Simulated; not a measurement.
# Cu6Ge3La2, a composed functional: a self-consistent calculation at fixed positions

Program: an electronic-structure code (development build), plane waves with its own PAW datasets. The cell is a known structure type with other elements put in, at an estimated volume. It was generated, and needn't be a real material.

## Input

Lengths are in Å, energies in eV and positions fractional. Keys for the starting density, mixing and convergence are left out.

```yaml
crystal:
  lattice:
    - [7.632094, 0.0, 0.0]
    - [-3.816047, 6.609591, 0.0]
    - [0.0, 0.0, 4.10831]
  atoms:
    - { symbol: Cu, position: [0.188, 0.0, 0.0] }
    - { symbol: Cu, position: [0.812, 0.812, 0.0] }
    - { symbol: Cu, position: [0.0, 0.188, 0.0] }
    - { symbol: Ge, position: [0.3775, 0.0, 0.5] }
    - { symbol: Ge, position: [0.6225, 0.6225, 0.5] }
    - { symbol: Ge, position: [0.0, 0.3775, 0.5] }
    - { symbol: La, position: [0.3333, 0.6667, 0.0] }
    - { symbol: La, position: [0.6667, 0.3333, 0.0] }
    - { symbol: Cu, position: [0.7089, 0.0, 0.5] }
    - { symbol: Cu, position: [0.2911, 0.2911, 0.5] }
    - { symbol: Cu, position: [0.0, 0.7089, 0.5] }
kpoints:
  mp_grid: { grid: [3, 3, 5], shift: [0.0, 0.0, 0.5] }
magnetization:
  spin_polarized: false
scf:
  occupations: { method: fermi_dirac, width: 0.0102 }
  lower_state_search: "off"
hamiltonian:
  pseudopotentials: { kind: paw }
  xc: { exchange: r2scan, correlation: pbesol }
basis:
  ecutwfc: 500
```

## Result

- Free energy: -65293.3333 eV per cell, -5935.7576 eV per atom (its zero depends on the PAW datasets)
- Energy extrapolated to zero smearing: -65293.3317 eV per cell
- Valence electrons: 178
- k-points at the start of the run: 12
- Spin: not polarised

Electrons near each atom are the smooth valence density's integral over a sphere (radii in Å: Cu 1.40, Ge 1.40, La 1.40). The spheres may overlap, only waves up to 11 Å⁻¹ are summed, and the values aren't ionic charges.

| Atom | Electrons |
|---|---|
| Cu 1 | 18.57 |
| Cu 2 | 18.57 |
| Cu 3 | 18.57 |
| Ge 4 | 13.19 |
| Ge 5 | 13.20 |
| Ge 6 | 13.19 |
| La 7 | 8.18 |
| La 8 | 8.18 |
| Cu 9 | 18.42 |
| Cu 10 | 18.42 |
| Cu 11 | 18.42 |

Long-wave Fourier components of the smooth valence density, as its integral over the cell times exp(-iG·r), in electrons:

| h k l | d, Å | Re | Im |
|---|---|---|---|
| 1 0 0 | 6.610 | 26.0 | 0.00 |
| 0 1 0 | 6.610 | 26.0 | 0.00 |
| 1 -1 0 | 6.610 | 26.0 | 0.00 |
| 0 0 1 | 4.108 | -21.8 | 0.00 |
| 1 1 0 | 3.816 | -25.5 | -5.84 |
| 2 -1 0 | 3.816 | -25.5 | 5.84 |
| 1 -2 0 | 3.816 | -25.5 | -5.84 |
| 0 1 1 | 3.489 | 19.3 | 0.00 |
| 0 1 -1 | 3.489 | 19.3 | 0.00 |
| 1 0 1 | 3.489 | 19.3 | 0.00 |
| 1 0 -1 | 3.489 | 19.3 | 0.00 |
| 1 -1 1 | 3.489 | 19.3 | 0.00 |
| 1 -1 -1 | 3.489 | 19.3 | 0.00 |
| 2 0 0 | 3.305 | -11.3 | 0.00 |

This state isn't known to be the ground state.
